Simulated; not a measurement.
# Cu4Er4Si4, PBE: a self-consistent calculation at fixed positions

Program: an electronic-structure code (development build), plane waves with its own PAW datasets. The cell is a known structure type with other elements put in, at an estimated volume. It was generated, and needn't be a real material.

## Input

Lengths are in Å, energies in eV and positions fractional. Keys for the starting density, mixing and convergence are left out.

```yaml
crystal:
  lattice:
    - [2.02461157, 3.50673392, 0.0]
    - [-2.02461256, 3.50673392, 7.27239532]
    - [4.04922412, 0.0, 7.27239532]
  atoms:
    - { symbol: Cu, position: [0.375, 0.2917, 0.9583] }
    - { symbol: Cu, position: [0.875, 0.7917, 0.4583] }
    - { symbol: Cu, position: [0.12495, 0.20835, 0.54165] }
    - { symbol: Cu, position: [0.62495, 0.70835, 0.04165] }
    - { symbol: Er, position: [0.0, 0.0, 0.0] }
    - { symbol: Er, position: [0.5, 0.5, 0.5] }
    - { symbol: Er, position: [0.25, 0.75, 0.75] }
    - { symbol: Er, position: [0.75, 0.25, 0.25] }
    - { symbol: Si, position: [0.125, 0.5417, 0.2083] }
    - { symbol: Si, position: [0.625, 0.0417, 0.7083] }
    - { symbol: Si, position: [0.37495, 0.95835, 0.29165] }
    - { symbol: Si, position: [0.87495, 0.45835, 0.79165] }
kpoints:
  mp_grid: { grid: [5, 3, 3], shift: [0.5, 0.5, 0.5] }
magnetization:
  spin_polarized: true
scf:
  occupations: { method: fermi_dirac }
hamiltonian:
  pseudopotentials: { kind: paw }
  xc: pbe
basis:
  ecutwfc: 420
```

## Result

- Free energy: -77399.8201 eV per cell, -6449.9850 eV per atom (its zero depends on the PAW datasets)
- Energy extrapolated to zero smearing: -77399.6090 eV per cell
- Valence electrons: 180
- k-points at the start of the run: 23
- Spin: collinear
- Total spin moment of the cell: about 10.9 μB

Electrons near each atom are the smooth valence density's integral over a sphere (radii in Å: Cu 1.40, Er 1.40, Si 1.40). The spheres may overlap, only waves up to 11 Å⁻¹ are summed, and the values aren't ionic charges. The spin moments are the program's own, from other spheres that don't overlap.

| Atom | Electrons | Spin moment, μB |
|---|---|---|
| Cu 1 | 18.94 | 0.01 |
| Cu 2 | 18.94 | 0.01 |
| Cu 3 | 18.94 | 0.01 |
| Cu 4 | 18.94 | 0.01 |
| Er 5 | 19.97 | 2.66 |
| Er 6 | 19.97 | 2.66 |
| Er 7 | 19.97 | 2.66 |
| Er 8 | 19.97 | 2.66 |
| Si 9 | 3.63 | 0.00 |
| Si 10 | 3.63 | 0.00 |
| Si 11 | 3.63 | 0.00 |
| Si 12 | 3.63 | 0.00 |

Long-wave Fourier components of the smooth valence density, as its integral over the cell times exp(-iG·r), in electrons:

| h k l | d, Å | Re | Im |
|---|---|---|---|
| 0 2 2 | 3.636 | -5.13 | 0.00 |
| 1 1 0 | 3.507 | 29.1 | 0.00 |
| 0 1 -1 | 3.507 | 29.1 | 0.01 |
| 1 0 1 | 3.507 | 29.1 | -0.01 |
| 1 2 1 | 3.159 | 47.1 | 0.00 |
| 1 0 -1 | 3.159 | -47.1 | 0.00 |
| 0 2 0 | 3.159 | -47.1 | 0.01 |
| 0 0 2 | 3.159 | 47.1 | 0.01 |
| 1 1 2 | 3.159 | -47.1 | -0.01 |
| 1 -1 0 | 3.159 | 47.1 | 0.01 |
| 1 3 2 | 2.524 | 78.6 | 0.00 |
| 1 -1 -2 | 2.524 | 78.6 | 0.00 |
| 0 1 3 | 2.524 | 78.6 | 0.01 |
| 0 3 1 | 2.524 | 78.6 | -0.01 |

This state isn't known to be the ground state. An open f shell has many self-consistent states, and a run often ends in a higher one.
